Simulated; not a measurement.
# O6Cu3LuBa2, PBE: a self-consistent calculation at fixed positions

Program: an electronic-structure code (development build), plane waves with its own PAW datasets. The cell is a slab in vacuum. It was generated, and needn't be a real material.

## Input

Lengths are in Å, energies in eV and positions fractional. Keys for the starting density, mixing and convergence are left out.

```yaml
crystal:
  lattice:
    - [12.033123, 0.0, 0.0]
    - [-0.248557, 3.805688, 0.0]
    - [0.0, 0.0, 18.29078343]
  atoms:
    - { symbol: O, position: [0.159073, 0.011136, 0.55419522] }
    - { symbol: O, position: [0.854787, 0.023882, 0.55060749] }
    - { symbol: Cu, position: [0.364428, 0.040264, 0.54965112] }
    - { symbol: Cu, position: [0.617943, 0.051125, 0.54777986] }
    - { symbol: Lu, position: [0.499588, 0.534331, 0.44299097] }
    - { symbol: Ba, position: [0.196092, 0.491796, 0.44794876] }
    - { symbol: Ba, position: [0.799313, 0.480438, 0.45026688] }
    - { symbol: Cu, position: [0.008427, 0.04034, 0.55700903] }
    - { symbol: O, position: [0.36558, 0.998584, 0.45376525] }
    - { symbol: O, position: [0.380511, 0.532045, 0.55445689] }
    - { symbol: O, position: [0.621695, 0.986547, 0.44776357] }
    - { symbol: O, position: [0.611431, 0.530805, 0.55178129] }
kpoints:
  mp_grid: { grid: [2, 5, 1], shift: [0.0, 0.0, 0.0] }
magnetization:
  spin_polarized: false
scf:
  occupations: { method: fermi_dirac }
hamiltonian:
  pseudopotentials: { kind: paw }
  xc: pbe
basis:
  ecutwfc: 420
efield:
  axis: 3
  dipole_correction: true
```

## Result

- Free energy: -49910.6520 eV per cell, -4159.2210 eV per atom (its zero depends on the PAW datasets)
- Energy extrapolated to zero smearing: -49910.4929 eV per cell
- Valence electrons: 138
- k-points at the start of the run: 6
- Spin: not polarised

Electrons near each atom are the smooth valence density's integral over a sphere (radii in Å: O 0.95, Cu 1.40, Lu 1.40, Ba 1.40). The spheres may overlap, only waves up to 11 Å⁻¹ are summed, and the values aren't ionic charges.

| Atom | Electrons |
|---|---|
| O 1 | 5.52 |
| O 2 | 5.51 |
| Cu 3 | 19.21 |
| Cu 4 | 19.07 |
| Lu 5 | 22.82 |
| Ba 6 | 7.36 |
| Ba 7 | 7.39 |
| Cu 8 | 18.87 |
| O 9 | 5.65 |
| O 10 | 5.57 |
| O 11 | 5.65 |
| O 12 | 5.60 |

Long-wave Fourier components of the smooth valence density, as its integral over the cell times exp(-iG·r), in electrons:

| h k l | d, Å | Re | Im |
|---|---|---|---|
| 0 0 1 | 18.291 | -129 | 7.67 |
| 1 0 0 | 12.008 | -36.0 | -3.25 |
| 1 0 1 | 10.038 | 35.1 | 10.2 |
| 1 0 -1 | 10.038 | 32.8 | -4.23 |
| 0 0 2 | 9.145 | 104 | -15.2 |
| 1 0 2 | 7.276 | -30.4 | -15.1 |
| 1 0 -2 | 7.276 | -26.1 | 10.8 |
| 0 0 3 | 6.097 | -68.2 | 21.8 |
| 2 0 0 | 6.004 | 24.2 | -1.80 |
| 2 0 1 | 5.704 | -22.5 | 2.55 |
| 2 0 -1 | 5.704 | -22.5 | 0.72 |
| 1 0 3 | 5.436 | 22.4 | 17.3 |
| 1 0 -3 | 5.436 | 17.1 | -15.2 |
| 2 0 2 | 5.019 | 17.5 | -2.74 |

This state isn't known to be the ground state.
